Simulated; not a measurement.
# Er2Si4Hg4, PBE +U: a self-consistent calculation at fixed positions

Program: an electronic-structure code (development build), plane waves with its own PAW datasets. The cell is a known structure type with other elements put in, at an estimated volume. It was generated, and needn't be a real material.

## Input

Lengths are in Å, energies in eV and positions fractional. Keys for the starting density, mixing and convergence are left out.

```yaml
crystal:
  lattice:
    - [4.53592405, 4.53592405, 0.0]
    - [-4.53592405, 4.53592405, 0.0]
    - [2.26796152, 2.26796152, -5.30458398]
  atoms:
    - { symbol: Er, position: [0.0, 0.0, 0.0], spin: 2.1 }
    - { symbol: Er, position: [0.5, 0.5, 0.0], spin: -2.1 }
    - { symbol: Si, position: [0.3726, 0.0, 0.2548] }
    - { symbol: Si, position: [0.8726, 0.5, 0.2548] }
    - { symbol: Si, position: [0.1274, 0.5, 0.7452] }
    - { symbol: Si, position: [0.6274, 0.0, 0.7452] }
    - { symbol: Hg, position: [0.0, 0.75, 0.5] }
    - { symbol: Hg, position: [0.5, 0.25, 0.5] }
    - { symbol: Hg, position: [0.0, 0.25, 0.5] }
    - { symbol: Hg, position: [0.5, 0.75, 0.5] }
  symmetry: { detect: false, time_reversal: true }
kpoints:
  mp_grid: { grid: [4, 3, 4], shift: [0.0, 0.5, 0.5] }
magnetization:
  spin_polarized: true
scf:
  occupations: { method: fermi_dirac, width: 0.0727 }
hamiltonian:
  pseudopotentials: { kind: paw }
  xc: pbe
  hubbard:
    projectors: all-electron-ortho-atomic
    sites: [{ species: Er, l: f, u_eff: 5.39 }]
basis:
  ecutwfc: 420
```

## Result

- Free energy: -81970.0100 eV per cell, -8197.0010 eV per atom (its zero depends on the PAW datasets)
- Energy extrapolated to zero smearing: -81969.9968 eV per cell
- Valence electrons: 140
- k-points at the start of the run: 24
- Spin: collinear
- Total spin moment of the cell: about 0.0 μB

Electrons near each atom are the smooth valence density's integral over a sphere (radii in Å: Er 1.40, Si 1.40, Hg 1.40). The spheres may overlap, only waves up to 11 Å⁻¹ are summed, and the values aren't ionic charges. The spin moments are the program's own, from other spheres that don't overlap.

| Atom | Electrons | Spin moment, μB |
|---|---|---|
| Er 1 | 19.95 | 2.04 |
| Er 2 | 19.95 | -2.04 |
| Si 3 | 3.29 | 0.00 |
| Si 4 | 3.29 | 0.00 |
| Si 5 | 3.29 | 0.00 |
| Si 6 | 3.29 | 0.00 |
| Hg 7 | 18.80 | 0.00 |
| Hg 8 | 18.80 | 0.00 |
| Hg 9 | 18.80 | 0.00 |
| Hg 10 | 18.80 | 0.00 |

Long-wave Fourier components of the smooth valence density, as its integral over the cell times exp(-iG·r), in electrons:

| h k l | d, Å | Re | Im |
|---|---|---|---|
| 0 0 1 | 5.305 | -30.6 | 0.00 |
| 1 1 0 | 4.171 | 28.7 | 0.00 |
| 1 -1 0 | 4.171 | 28.7 | 0.00 |
| 1 1 1 | 4.171 | 28.7 | 0.00 |
| 1 -1 1 | 4.171 | 28.7 | 0.00 |
| 0 2 0 | 3.207 | -17.3 | 0.00 |
| 2 0 1 | 3.207 | -17.3 | 0.00 |
| 1 1 -1 | 2.789 | 30.4 | 0.00 |
| 1 -1 -1 | 2.789 | 30.4 | 0.00 |
| 1 1 2 | 2.789 | 30.4 | 0.00 |
| 1 -1 2 | 2.789 | 30.4 | 0.00 |
| 2 0 0 | 2.745 | 73.5 | 0.00 |
| 0 2 1 | 2.745 | 73.5 | 0.00 |
| 0 2 -1 | 2.745 | 73.5 | 0.00 |

This state isn't known to be the ground state. An open f shell has many self-consistent states, and a run often ends in a higher one.
